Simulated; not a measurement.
# Ge4Rh4, PBE: a self-consistent calculation at fixed positions

Program: an electronic-structure code (development build), plane waves with its own PAW datasets. The cell is a known structure type with other elements put in, at an estimated volume. It was generated, and needn't be a real material.

## Input

Lengths are in Å, energies in eV and positions fractional. Keys for the starting density, mixing and convergence are left out.

```yaml
crystal:
  lattice:
    - [4.778035, 0.0, 0.0]
    - [0.0, 4.778035, 0.0]
    - [0.0, 0.0, 4.778035]
  atoms:
    - { symbol: Ge, position: [0.841, 0.841, 0.841] }
    - { symbol: Ge, position: [0.659, 0.159, 0.341] }
    - { symbol: Ge, position: [0.341, 0.659, 0.159] }
    - { symbol: Ge, position: [0.159, 0.341, 0.659] }
    - { symbol: Rh, position: [0.142, 0.142, 0.142] }
    - { symbol: Rh, position: [0.358, 0.858, 0.642] }
    - { symbol: Rh, position: [0.642, 0.358, 0.858] }
    - { symbol: Rh, position: [0.858, 0.642, 0.358] }
kpoints:
  mp_grid: { grid: [4, 4, 4], shift: [0.5, 0.5, 0.5] }
magnetization:
  spin_polarized: false
scf:
  occupations: { method: gaussian, width: 0.0855 }
  lower_state_search: "off"
hamiltonian:
  pseudopotentials: { kind: paw }
  xc: pbe
basis:
  ecutwfc: 420
```

## Result

- Free energy: -42795.0079 eV per cell, -5349.3760 eV per atom (its zero depends on the PAW datasets)
- Energy extrapolated to zero smearing: -42795.0049 eV per cell
- Valence electrons: 124
- k-points at the start of the run: 4
- Spin: not polarised

Electrons near each atom are the smooth valence density's integral over a sphere (radii in Å: Ge 1.40, Rh 1.40). The spheres may overlap, only waves up to 11 Å⁻¹ are summed, and the values aren't ionic charges.

| Atom | Electrons |
|---|---|
| Ge 1 | 13.32 |
| Ge 2 | 13.32 |
| Ge 3 | 13.32 |
| Ge 4 | 13.32 |
| Rh 5 | 16.67 |
| Rh 6 | 16.67 |
| Rh 7 | 16.67 |
| Rh 8 | 16.67 |

Long-wave Fourier components of the smooth valence density, as its integral over the cell times exp(-iG·r), in electrons:

| h k l | d, Å | Re | Im |
|---|---|---|---|
| 0 1 1 | 3.379 | 0.00 | -4.31 |
| 0 1 -1 | 3.379 | 0.00 | -4.31 |
| 1 0 1 | 3.379 | 0.00 | -4.31 |
| 1 0 -1 | 3.379 | 0.00 | 4.31 |
| 1 1 0 | 3.379 | 0.00 | -4.31 |
| 1 -1 0 | 3.379 | 0.00 | -4.31 |
| 1 1 1 | 2.759 | 15.6 | -3.06 |
| 1 1 -1 | 2.759 | 15.6 | 3.06 |
| 1 -1 1 | 2.759 | 15.6 | 3.06 |
| 1 -1 -1 | 2.759 | 15.6 | -3.06 |
| 0 0 2 | 2.389 | -21.0 | 0.00 |
| 0 2 0 | 2.389 | -21.0 | 0.00 |
| 2 0 0 | 2.389 | -21.0 | 0.00 |
| 0 1 2 | 2.137 | 0.00 | -2.94 |

This state isn't known to be the ground state.
